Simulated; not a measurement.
# Mn4Cl2, a composed functional: a self-consistent calculation at fixed positions

Program: an electronic-structure code (development build), plane waves with its own PAW datasets. The cell is a known structure type with other elements put in, at an estimated volume. It was generated, and needn't be a real material.

## Input

Lengths are in Å, energies in eV and positions fractional. Keys for the starting density, mixing and convergence are left out.

```yaml
crystal:
  lattice:
    - [0.0, 3.645359, 3.645359]
    - [3.645359, 0.0, 3.645359]
    - [3.645359, 3.645359, 0.0]
  atoms:
    - { symbol: Mn, position: [0.625, 0.625, 0.625] }
    - { symbol: Mn, position: [0.125, 0.625, 0.625] }
    - { symbol: Mn, position: [0.625, 0.625, 0.125] }
    - { symbol: Mn, position: [0.625, 0.125, 0.625] }
    - { symbol: Cl, position: [0.0, 0.0, 0.0] }
    - { symbol: Cl, position: [0.25, 0.25, 0.25] }
kpoints:
  mp_grid: { grid: [4, 4, 4], shift: [0.0, 0.0, 0.0] }
magnetization:
  spin_polarized: false
scf:
  occupations: { method: fermi_dirac }
  lower_state_search: "off"
hamiltonian:
  pseudopotentials: { kind: paw }
  xc:
    exchange: { pbe: { weight: 1.0, kappa: 1.132, mu: 0.2669 } }
    correlation: pbe
basis:
  ecutwfc: 420
```

## Result

- Free energy: -17851.0831 eV per cell, -2975.1805 eV per atom (its zero depends on the PAW datasets)
- Energy extrapolated to zero smearing: -17850.8445 eV per cell
- Valence electrons: 74
- k-points at the start of the run: 8
- Spin: not polarised

Electrons near each atom are the smooth valence density's integral over a sphere (radii in Å: Mn 1.40, Cl 1.28). The spheres may overlap, only waves up to 11 Å⁻¹ are summed, and the values aren't ionic charges.

| Atom | Electrons |
|---|---|
| Mn 1 | 14.34 |
| Mn 2 | 14.34 |
| Mn 3 | 14.34 |
| Mn 4 | 14.34 |
| Cl 5 | 6.14 |
| Cl 6 | 6.14 |

Long-wave Fourier components of the smooth valence density, as its integral over the cell times exp(-iG·r), in electrons:

| h k l | d, Å | Re | Im |
|---|---|---|---|
| 0 0 1 | 4.209 | -12.4 | 12.4 |
| 0 1 0 | 4.209 | -12.4 | 12.4 |
| 1 0 0 | 4.209 | -12.4 | 12.4 |
| 1 1 1 | 4.209 | -12.4 | -12.4 |
| 0 1 -1 | 2.578 | 5.69 | 0.00 |
| 1 0 -1 | 2.578 | 5.69 | 0.00 |
| 1 1 2 | 2.578 | 5.69 | 0.00 |
| 1 2 1 | 2.578 | 5.69 | 0.00 |
| 1 -1 0 | 2.578 | 5.69 | 0.00 |
| 2 1 1 | 2.578 | 5.69 | 0.00 |
| 0 1 2 | 2.198 | 13.4 | 13.4 |
| 0 2 1 | 2.198 | 13.4 | 13.4 |
| 1 0 2 | 2.198 | 13.4 | 13.4 |
| 1 1 -1 | 2.198 | 13.4 | -13.4 |

This state isn't known to be the ground state.
